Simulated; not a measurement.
# TiRb2Br6, r2SCAN: a self-consistent calculation at fixed positions

Program: an electronic-structure code (development build), plane waves with its own PAW datasets. The cell is a known structure type with other elements put in, at an estimated volume. It was generated, and needn't be a real material.

## Input

Lengths are in Å, energies in eV and positions fractional. Keys for the starting density, mixing and convergence are left out.

```yaml
crystal:
  lattice:
    - [0.0, 5.06504, 5.06504]
    - [5.06504, 0.0, 5.06504]
    - [5.06504, 5.06504, 0.0]
  atoms:
    - { symbol: Ti, position: [0.0, 0.0, 0.0], spin: 1.0 }
    - { symbol: Rb, position: [0.25, 0.25, 0.25] }
    - { symbol: Rb, position: [0.75, 0.75, 0.75] }
    - { symbol: Br, position: [0.75, 0.25, 0.25] }
    - { symbol: Br, position: [0.25, 0.75, 0.25] }
    - { symbol: Br, position: [0.25, 0.75, 0.75] }
    - { symbol: Br, position: [0.75, 0.25, 0.75] }
    - { symbol: Br, position: [0.25, 0.25, 0.75] }
    - { symbol: Br, position: [0.75, 0.75, 0.25] }
kpoints:
  mp_grid: { grid: [3, 3, 3], shift: [0.0, 0.0, 0.0] }
magnetization:
  spin_polarized: true
scf:
  occupations: { method: fermi_dirac }
hamiltonian:
  pseudopotentials: { kind: paw }
  xc: r2scan
basis:
  ecutwfc: 500
```

## Result

- Free energy: -25832.6056 eV per cell, -2870.2895 eV per atom (its zero depends on the PAW datasets)
- Energy extrapolated to zero smearing: -25832.6052 eV per cell
- Valence electrons: 72
- k-points at the start of the run: 4
- Spin: collinear, with every site's spin moment under 0.01 μB

Electrons near each atom are the smooth valence density's integral over a sphere (radii in Å: Ti 1.40, Rb 1.40, Br 1.40). The spheres may overlap, only waves up to 11 Å⁻¹ are summed, and the values aren't ionic charges.

| Atom | Electrons |
|---|---|
| Ti 1 | 10.75 |
| Rb 2 | 7.45 |
| Rb 3 | 7.45 |
| Br 4 | 6.13 |
| Br 5 | 6.13 |
| Br 6 | 6.13 |
| Br 7 | 6.13 |
| Br 8 | 6.13 |
| Br 9 | 6.13 |

Long-wave Fourier components of the smooth valence density, as its integral over the cell times exp(-iG·r), in electrons:

| h k l | d, Å | Re | Im |
|---|---|---|---|
| 0 0 1 | 5.849 | 10.1 | 0.00 |
| 0 1 0 | 5.849 | 10.1 | 0.00 |
| 1 0 0 | 5.849 | 10.1 | 0.00 |
| 1 1 1 | 5.849 | 10.1 | 0.00 |
| 0 1 1 | 5.065 | 6.85 | 0.00 |
| 1 0 1 | 5.065 | 6.85 | 0.00 |
| 1 1 0 | 5.065 | 6.85 | 0.00 |
| 0 1 -1 | 3.582 | 10.5 | 0.00 |
| 1 0 -1 | 3.582 | 10.5 | 0.00 |
| 1 1 2 | 3.582 | 10.5 | 0.00 |
| 1 -1 0 | 3.582 | 10.5 | 0.00 |
| 1 2 1 | 3.582 | 10.5 | 0.00 |
| 2 1 1 | 3.582 | 10.5 | 0.00 |
| 0 1 2 | 3.054 | 7.19 | 0.00 |

This state isn't known to be the ground state.
